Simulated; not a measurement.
# Sr2Cd3Zn, r2SCAN: a self-consistent calculation at fixed positions

Program: an electronic-structure code (development build), plane waves with its own PAW datasets. The cell is a crystal's, with a point defect. It was generated, and needn't be a real material.

## Input

Lengths are in Å, energies in eV and positions fractional. Keys for the starting density, mixing and convergence are left out.

```yaml
crystal:
  lattice:
    - [-2.515575, 3.924896, 4.177433]
    - [4.972629, -0.004362, -0.030809]
    - [2.508653, 3.918266, -4.175283]
  atoms:
    - { symbol: Sr, position: [0.293173, 0.035685, 0.190851] }
    - { symbol: Sr, position: [0.695637, 0.933565, 0.801164] }
    - { symbol: Cd, position: [0.891171, 0.325172, 0.209211] }
    - { symbol: Cd, position: [0.273428, 0.335211, 0.621856] }
    - { symbol: Cd, position: [0.113148, 0.669847, 0.791905] }
    - { symbol: Zn, position: [0.727344, 0.683206, 0.382716] }
kpoints:
  mp_grid: { grid: [3, 4, 3], shift: [0.0, 0.5, 0.0] }
magnetization:
  spin_polarized: false
scf:
  occupations: { method: gaussian, width: 0.2284 }
  lower_state_search: "off"
hamiltonian:
  pseudopotentials: { kind: paw }
  xc: r2scan
basis:
  ecutwfc: 500
```

## Result

- Free energy: -35242.3641 eV per cell, -5873.7274 eV per atom (its zero depends on the PAW datasets)
- Energy extrapolated to zero smearing: -35242.3153 eV per cell
- Valence electrons: 92
- k-points at the start of the run: 18
- Spin: not polarised

Electrons near each atom are the smooth valence density's integral over a sphere (radii in Å: Sr 1.40, Cd 1.40, Zn 1.40). The spheres may overlap, only waves up to 11 Å⁻¹ are summed, and the values aren't ionic charges.

| Atom | Electrons |
|---|---|
| Sr 1 | 8.02 |
| Sr 2 | 8.01 |
| Cd 3 | 18.82 |
| Cd 4 | 18.81 |
| Cd 5 | 18.85 |
| Zn 6 | 11.09 |

Long-wave Fourier components of the smooth valence density, as its integral over the cell times exp(-iG·r), in electrons:

| h k l | d, Å | Re | Im |
|---|---|---|---|
| 1 0 0 | 5.709 | 18.5 | -7.42 |
| 0 0 1 | 5.706 | -6.45 | 5.16 |
| 1 -1 -1 | 4.292 | -19.3 | -6.98 |
| 0 1 0 | 4.245 | -15.5 | -3.93 |
| 1 -1 0 | 4.203 | -5.27 | 4.26 |
| 0 1 1 | 4.196 | -6.48 | -0.02 |
| 1 0 -1 | 4.161 | -18.4 | 5.18 |
| 1 0 1 | 3.922 | 33.5 | 2.27 |
| 2 -1 -1 | 2.973 | -21.7 | 1.96 |
| 1 -1 -2 | 2.970 | 16.0 | 3.30 |
| 0 1 -1 | 2.941 | 19.3 | 5.75 |
| 1 1 0 | 2.940 | -17.0 | 3.25 |
| 2 -1 0 | 2.898 | -29.2 | -3.27 |
| 0 1 2 | 2.893 | -28.3 | 2.43 |

This state isn't known to be the ground state.
